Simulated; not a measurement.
# B2Tm, PBE: a self-consistent calculation at fixed positions

Program: an electronic-structure code (development build), plane waves with its own PAW datasets. The cell is a known structure type with other elements put in, at an estimated volume. It was generated, and needn't be a real material.

## Input

Lengths are in Å, energies in eV and positions fractional. Keys for the starting density, mixing and convergence are left out.

```yaml
crystal:
  lattice:
    - [3.334353, 0.0, 0.0]
    - [-1.667177, 2.887638, 0.0]
    - [0.0, 0.0, 3.599686]
  atoms:
    - { symbol: B, position: [0.3333, 0.6667, 0.5] }
    - { symbol: B, position: [0.6666, 0.3333, 0.5] }
    - { symbol: Tm, position: [0.0, 0.0, 0.0] }
kpoints:
  mp_grid: { grid: [6, 6, 5], shift: [0.0, 0.0, 0.0] }
magnetization:
  spin_polarized: false
scf:
  occupations: { method: fermi_dirac }
  lower_state_search: "off"
hamiltonian:
  pseudopotentials: { kind: paw }
  xc: pbe
basis:
  ecutwfc: 420
```

## Result

- Free energy: -13224.3162 eV per cell, -4408.1054 eV per atom (its zero depends on the PAW datasets)
- Energy extrapolated to zero smearing: -13224.1444 eV per cell
- Valence electrons: 29
- k-points at the start of the run: 39
- Spin: not polarised

Electrons near each atom are the smooth valence density's integral over a sphere (radii in Å: B 1.15, Tm 1.40). The spheres may overlap, only waves up to 11 Å⁻¹ are summed, and the values aren't ionic charges.

| Atom | Electrons |
|---|---|
| B 1 | 2.92 |
| B 2 | 2.92 |
| Tm 3 | 21.15 |

Long-wave Fourier components of the smooth valence density, as its integral over the cell times exp(-iG·r), in electrons:

| h k l | d, Å | Re | Im |
|---|---|---|---|
| 0 0 1 | 3.600 | 13.8 | 0.00 |
| 0 1 0 | 2.888 | 14.0 | 0.00 |
| 1 0 0 | 2.888 | 14.0 | 0.00 |
| 1 -1 0 | 2.888 | 14.0 | 0.00 |
| 0 1 1 | 2.252 | 13.6 | 0.00 |
| 0 1 -1 | 2.252 | 13.6 | 0.00 |
| 1 0 1 | 2.252 | 13.6 | 0.00 |
| 1 0 -1 | 2.252 | 13.6 | 0.00 |
| 1 -1 1 | 2.252 | 13.6 | 0.00 |
| 1 -1 -1 | 2.252 | 13.6 | 0.00 |
| 0 0 2 | 1.800 | 10.8 | 0.00 |
| 1 -2 0 | 1.667 | 9.63 | 0.00 |
| 1 1 0 | 1.667 | 9.63 | 0.00 |
| 2 -1 0 | 1.667 | 9.63 | 0.00 |

This state isn't known to be the ground state.
